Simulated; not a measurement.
# Pt8Ho4, PBE +U: a self-consistent calculation at fixed positions

Program: an electronic-structure code (development build), plane waves with its own PAW datasets. The cell matches entry 1523545 of the Crystallography Open Database, at 0.982 times its volume per atom.

## Input

Lengths are in Å, energies in eV and positions fractional. Keys for the starting density, mixing and convergence are left out.

```yaml
crystal:
  lattice:
    - [3.77308448, 7.54616896, 3.77308448]
    - [3.77308448, 0.0, 3.77308448]
    - [-3.77308448, 0.0, 3.77308448]
  atoms:
    - { symbol: Pt, position: [0.125, 0.625, 0.5], spin: 0.0 }
    - { symbol: Pt, position: [0.625, 0.625, 0.0], spin: 0.0 }
    - { symbol: Pt, position: [0.375, 0.625, 0.75], spin: 0.0 }
    - { symbol: Pt, position: [0.875, 0.625, 0.25], spin: 0.0 }
    - { symbol: Pt, position: [0.375, 0.625, 0.25], spin: 0.0 }
    - { symbol: Pt, position: [0.875, 0.625, 0.75], spin: 0.0 }
    - { symbol: Pt, position: [0.125, 0.125, 0.5], spin: 0.0 }
    - { symbol: Pt, position: [0.625, 0.125, 0.0], spin: 0.0 }
    - { symbol: Ho, position: [0.0, 0.0, 0.0], spin: 4.0 }
    - { symbol: Ho, position: [0.5, 0.0, 0.5], spin: 4.0 }
    - { symbol: Ho, position: [0.25, 0.25, 0.0], spin: 4.0 }
    - { symbol: Ho, position: [0.75, 0.25, 0.5], spin: 4.0 }
kpoints:
  mp_grid: { grid: [3, 4, 4], shift: [0.0, 0.5, 0.5] }
magnetization:
  spin_polarized: true
scf:
  occupations: { method: fermi_dirac }
hamiltonian:
  pseudopotentials: { kind: paw }
  xc: pbe
  hubbard:
    projectors: all-electron-ortho-atomic
    sites: [{ species: Ho, l: f, u_eff: 5.89 }]
basis:
  ecutwfc: 420
```

## Result

- Free energy: -145471.3192 eV per cell, -12122.6099 eV per atom (its zero depends on the PAW datasets)
- Energy extrapolated to zero smearing: -145471.1967 eV per cell
- Valence electrons: 228
- k-points at the start of the run: 24 (the crystal's symmetry wasn't imposed)
- Spin: collinear

Electrons near each atom are the smooth valence density's integral over a sphere (radii in Å: Pt 1.40, Ho 1.40). The spheres may overlap, only waves up to 11 Å⁻¹ are summed, and the values aren't ionic charges. The spin moments are the program's own, from other spheres that don't overlap.

| Atom | Electrons | Spin moment, μB |
|---|---|---|
| Pt 1 | 17.23 | -0.01 |
| Pt 2 | 17.23 | -0.01 |
| Pt 3 | 17.23 | -0.02 |
| Pt 4 | 17.23 | -0.02 |
| Pt 5 | 17.23 | -0.02 |
| Pt 6 | 17.23 | -0.02 |
| Pt 7 | 17.23 | -0.01 |
| Pt 8 | 17.23 | -0.01 |
| Ho 9 | 18.83 | 4.05 |
| Ho 10 | 18.83 | 4.05 |
| Ho 11 | 18.83 | 4.05 |
| Ho 12 | 18.83 | 4.05 |

Long-wave Fourier components of the smooth valence density, as its integral over the cell times exp(-iG·r), in electrons:

| h k l | d, Å | Re | Im |
|---|---|---|---|
| 0 1 0 | 4.357 | -6.79 | 6.79 |
| 1 0 1 | 4.357 | -6.79 | 6.79 |
| 1 0 -1 | 4.357 | -6.80 | 6.79 |
| 2 1 0 | 4.357 | -6.79 | -6.79 |
| 3 1 -1 | 2.668 | 48.7 | 0.00 |
| 0 0 2 | 2.668 | 48.7 | 0.00 |
| 1 -1 1 | 2.668 | 48.7 | 0.00 |
| 1 -1 -1 | 2.668 | 48.7 | 0.00 |
| 2 2 0 | 2.668 | 48.7 | 0.00 |
| 3 1 1 | 2.668 | 48.7 | 0.00 |
| 0 1 2 | 2.275 | 43.4 | -43.4 |
| 1 2 1 | 2.275 | 43.4 | 43.4 |
| 2 1 2 | 2.275 | 43.4 | 43.4 |
| 2 1 -2 | 2.275 | 43.4 | 43.4 |

This state isn't known to be the ground state. An open f shell has many self-consistent states, and a run often ends in a higher one.
